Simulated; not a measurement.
# IrMn3N, HSE06: a self-consistent calculation at fixed positions

Program: an electronic-structure code (development build), plane waves with its own PAW datasets. The cell is strained, with displaced atoms. It was generated, and needn't be a real material.

## Input

Lengths are in Å, energies in eV and positions fractional. Keys for the starting density, mixing and convergence are left out.

```yaml
crystal:
  lattice:
    - [3.926072, 0.017922, 0.070192]
    - [0.017922, 3.938213, -0.007278]
    - [0.070192, -0.007278, 3.884529]
  atoms:
    - { symbol: Ir, position: [0.005207, 0.997207, 0.95126], spin: 1.0 }
    - { symbol: Mn, position: [0.956639, 0.432615, 0.522633], spin: 4.5 }
    - { symbol: Mn, position: [0.515786, 0.990375, 0.536339], spin: 4.5 }
    - { symbol: Mn, position: [0.424783, 0.417411, 0.003871], spin: -4.5 }
    - { symbol: "N", position: [0.519955, 0.541697, 0.48401] }
kpoints:
  mp_grid: { grid: [5, 5, 5], shift: [0, 0, 0] }
magnetization:
  spin_polarized: true
scf:
  occupations: { method: fermi_dirac }
hamiltonian:
  pseudopotentials: { kind: paw }
  xc: hse06
basis:
  ecutwfc: 420
```

## Result

- Free energy: -24014.4439 eV per cell, -4802.8888 eV per atom (its zero depends on the PAW datasets)
- Energy extrapolated to zero smearing: -24014.4250 eV per cell
- Valence electrons: 67
- k-points at the start of the run: 63
- Spin: collinear
- Total spin moment of the cell: about 3.6 μB

Electrons near each atom are the smooth valence density's integral over a sphere (radii in Å: Ir 1.40, Mn 1.40, N 1.02). The spheres may overlap, only waves up to 11 Å⁻¹ are summed, and the values aren't ionic charges. The spin moments are the program's own, from other spheres that don't overlap.

| Atom | Electrons | Spin moment, μB |
|---|---|---|
| Ir 1 | 16.27 | 0.20 |
| Mn 2 | 15.17 | 3.04 |
| Mn 3 | 15.18 | 3.02 |
| Mn 4 | 14.93 | -3.42 |
| N 5 | 5.26 | -0.06 |

Long-wave Fourier components of the smooth valence density, as its integral over the cell times exp(-iG·r), in electrons:

| h k l | d, Å | Re | Im |
|---|---|---|---|
| 0 1 0 | 3.938 | -0.69 | -8.87 |
| 1 0 0 | 3.924 | -2.47 | -0.95 |
| 0 0 1 | 3.883 | -3.58 | 7.44 |
| 1 0 1 | 2.811 | 2.80 | -6.37 |
| 1 1 0 | 2.793 | 0.19 | 0.84 |
| 0 1 -1 | 2.770 | 2.19 | -6.54 |
| 1 -1 0 | 2.767 | 2.71 | 2.61 |
| 0 1 1 | 2.759 | 2.92 | 2.05 |
| 1 0 -1 | 2.712 | 3.67 | -11.1 |
| 1 1 1 | 2.292 | 24.5 | 12.0 |
| 1 -1 1 | 2.284 | 28.8 | -5.07 |
| 1 1 -1 | 2.243 | 22.4 | 13.9 |
| 1 -1 -1 | 2.224 | 28.7 | -2.11 |
| 0 2 0 | 1.969 | 23.3 | 11.9 |

This state isn't known to be the ground state.
